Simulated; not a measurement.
# ZnWO6Na2, r2SCAN +U: a self-consistent calculation at fixed positions

Program: an electronic-structure code (development build), plane waves with its own PAW datasets. The cell is a known structure type with other elements put in, then strained and with its atoms displaced. It was generated, and needn't be a real material.

## Input

Lengths are in Å, energies in eV and positions fractional. Keys for the starting density, mixing and convergence are left out.

```yaml
crystal:
  lattice:
    - [0.010912, 3.829649, 3.82579]
    - [3.823381, 0.003471, 3.833231]
    - [3.837445, 3.851154, -0.010593]
  atoms:
    - { symbol: Zn, position: [0.471497, 0.533318, 0.526758] }
    - { symbol: W, position: [0.978507, 0.008282, 0.986181], spin: 1.0 }
    - { symbol: O, position: [0.713952, 0.234404, 0.30649] }
    - { symbol: O, position: [0.256307, 0.726592, 0.30511] }
    - { symbol: O, position: [0.284145, 0.737792, 0.729439] }
    - { symbol: O, position: [0.757814, 0.257947, 0.706365] }
    - { symbol: O, position: [0.242049, 0.294228, 0.752758] }
    - { symbol: O, position: [0.73517, 0.682849, 0.269963] }
    - { symbol: Na, position: [0.258699, 0.23926, 0.238741] }
    - { symbol: Na, position: [0.774523, 0.716155, 0.761889] }
kpoints:
  mp_grid: { grid: [4, 4, 4], shift: [0.5, 0.5, 0.0] }
magnetization:
  spin_polarized: true
scf:
  occupations: { method: methfessel_paxton, width: 0.0128 }
hamiltonian:
  pseudopotentials: { kind: paw }
  xc: r2scan
  hubbard:
    projectors: atomic
    sites: [{ species: W, l: d, u_eff: 3.14 }]
    double_counting: amf
basis:
  ecutwfc: 500
```

## Result

- Free energy: -20105.1699 eV per cell, -2010.5170 eV per atom (its zero depends on the PAW datasets)
- Energy extrapolated to zero smearing: -20105.1699 eV per cell
- Valence electrons: 80
- k-points at the start of the run: 32
- Spin: collinear
- Total spin moment of the cell: about -2.0 μB

Electrons near each atom are the smooth valence density's integral over a sphere (radii in Å: Zn 1.40, W 1.40, O 0.95, Na 1.40). The spheres may overlap, only waves up to 11 Å⁻¹ are summed, and the values aren't ionic charges. The spin moments are the program's own, from other spheres that don't overlap.

| Atom | Electrons | Spin moment, μB |
|---|---|---|
| Zn 1 | 15.49 | -0.34 |
| W 2 | 12.28 | 0.08 |
| O 3 | 5.57 | -0.39 |
| O 4 | 5.67 | -0.47 |
| O 5 | 5.90 | -0.14 |
| O 6 | 5.73 | -0.10 |
| O 7 | 5.67 | -0.24 |
| O 8 | 5.75 | -0.28 |
| Na 9 | 8.26 | 0.00 |
| Na 10 | 8.29 | 0.00 |

Eigenvalues of the Hubbard occupation matrices (spin up; spin down):

- W 2 5d: 0.53 0.54 0.55 0.61 0.63; 0.46 0.47 0.49 0.61 0.62

Long-wave Fourier components of the smooth valence density, as its integral over the cell times exp(-iG·r), in electrons:

| h k l | d, Å | Re | Im |
|---|---|---|---|
| 0 0 1 | 4.444 | -5.12 | 2.93 |
| 1 1 1 | 4.427 | -6.30 | 3.34 |
| 0 1 0 | 4.422 | -5.44 | 1.08 |
| 1 0 0 | 4.410 | -1.65 | -0.59 |
| 1 0 1 | 3.839 | 14.1 | 3.32 |
| 1 1 0 | 3.835 | 14.0 | -0.48 |
| 0 1 1 | 3.825 | 12.7 | -4.74 |
| 0 1 -1 | 2.719 | 19.2 | 0.37 |
| 1 1 2 | 2.718 | 18.7 | 0.79 |
| 1 0 -1 | 2.709 | 18.4 | -0.46 |
| 1 2 1 | 2.707 | 19.3 | -1.56 |
| 2 1 1 | 2.707 | 18.6 | 0.24 |
| 1 -1 0 | 2.701 | 17.1 | 2.57 |
| 1 0 2 | 2.321 | -2.72 | 2.96 |

This state isn't known to be the ground state.
